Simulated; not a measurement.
# ReF6YSr2, r2SCAN +U: a self-consistent calculation at fixed positions

Program: an electronic-structure code (development build), plane waves with its own PAW datasets. The cell is a known structure type with other elements put in, then strained and with its atoms displaced. It was generated, and needn't be a real material.

## Input

Lengths are in Å, energies in eV and positions fractional. Keys for the starting density, mixing and convergence are left out.

```yaml
crystal:
  lattice:
    - [-0.040304, 4.304607, 4.340221]
    - [4.331956, -0.00354, 4.303457]
    - [4.399525, 4.335413, -0.07111]
  atoms:
    - { symbol: Re, position: [0.999957, 0.002614, 0.981764], spin: 2.0 }
    - { symbol: F, position: [0.757123, 0.233388, 0.254952] }
    - { symbol: F, position: [0.261425, 0.727577, 0.271702] }
    - { symbol: F, position: [0.251923, 0.722239, 0.765917] }
    - { symbol: F, position: [0.77541, 0.232849, 0.724889] }
    - { symbol: F, position: [0.237168, 0.266313, 0.777534] }
    - { symbol: F, position: [0.731437, 0.769985, 0.261599] }
    - { symbol: "Y", position: [0.492508, 0.509183, 0.510204] }
    - { symbol: Sr, position: [0.256082, 0.243988, 0.255563] }
    - { symbol: Sr, position: [0.751403, 0.739051, 0.764839] }
kpoints:
  mp_grid: { grid: [4, 4, 4], shift: [0.0, 0.5, 0.5] }
magnetization:
  spin_polarized: true
  magnetic_field: 2.49
scf:
  occupations: { method: fermi_dirac }
hamiltonian:
  pseudopotentials: { kind: paw }
  xc: r2scan
  hubbard:
    projectors: all-electron-ortho-atomic
    sites: [{ species: Re, l: d, u: 4.09, j: 0.66 }]
basis:
  ecutwfc: 500
```

## Result

- Free energy: -26713.0582 eV per cell, -2671.3058 eV per atom (its zero depends on the PAW datasets)
- Energy extrapolated to zero smearing: -26713.0025 eV per cell
- Valence electrons: 88
- k-points at the start of the run: 32
- Spin: collinear, with every site's spin moment under 0.01 μB

Electrons near each atom are the smooth valence density's integral over a sphere (radii in Å: Re 1.40, F 0.96, Y 1.40, Sr 1.40). The spheres may overlap, only waves up to 11 Å⁻¹ are summed, and the values aren't ionic charges.

| Atom | Electrons |
|---|---|
| Re 1 | 13.65 |
| F 2 | 6.73 |
| F 3 | 6.77 |
| F 4 | 6.79 |
| F 5 | 6.79 |
| F 6 | 6.76 |
| F 7 | 6.76 |
| Y 8 | 9.25 |
| Sr 9 | 7.94 |
| Sr 10 | 7.94 |

Eigenvalues of the Hubbard occupation matrices (spin up; spin down):

- Re 1 5d: 0.10 0.10 0.96 0.96 0.97; 0.10 0.10 0.96 0.97 0.97

Long-wave Fourier components of the smooth valence density, as its integral over the cell times exp(-iG·r), in electrons:

| h k l | d, Å | Re | Im |
|---|---|---|---|
| 0 0 1 | 5.093 | 3.63 | 1.79 |
| 1 0 0 | 5.045 | 4.39 | -0.48 |
| 0 1 0 | 4.990 | 3.35 | 0.12 |
| 1 1 1 | 4.984 | 2.04 | 1.84 |
| 0 1 1 | 4.385 | 17.5 | -1.80 |
| 1 1 0 | 4.356 | 18.0 | 1.03 |
| 1 0 1 | 4.322 | 18.1 | 2.11 |
| 1 0 -1 | 3.129 | 12.6 | -4.26 |
| 1 1 2 | 3.087 | 12.0 | -2.80 |
| 0 1 -1 | 3.080 | 12.1 | 0.93 |
| 1 -1 0 | 3.069 | 12.4 | 6.81 |
| 2 1 1 | 3.056 | 12.2 | 1.84 |
| 1 2 1 | 3.053 | 12.5 | 2.48 |
| 0 1 2 | 2.663 | 0.01 | 1.69 |

This state isn't known to be the ground state.
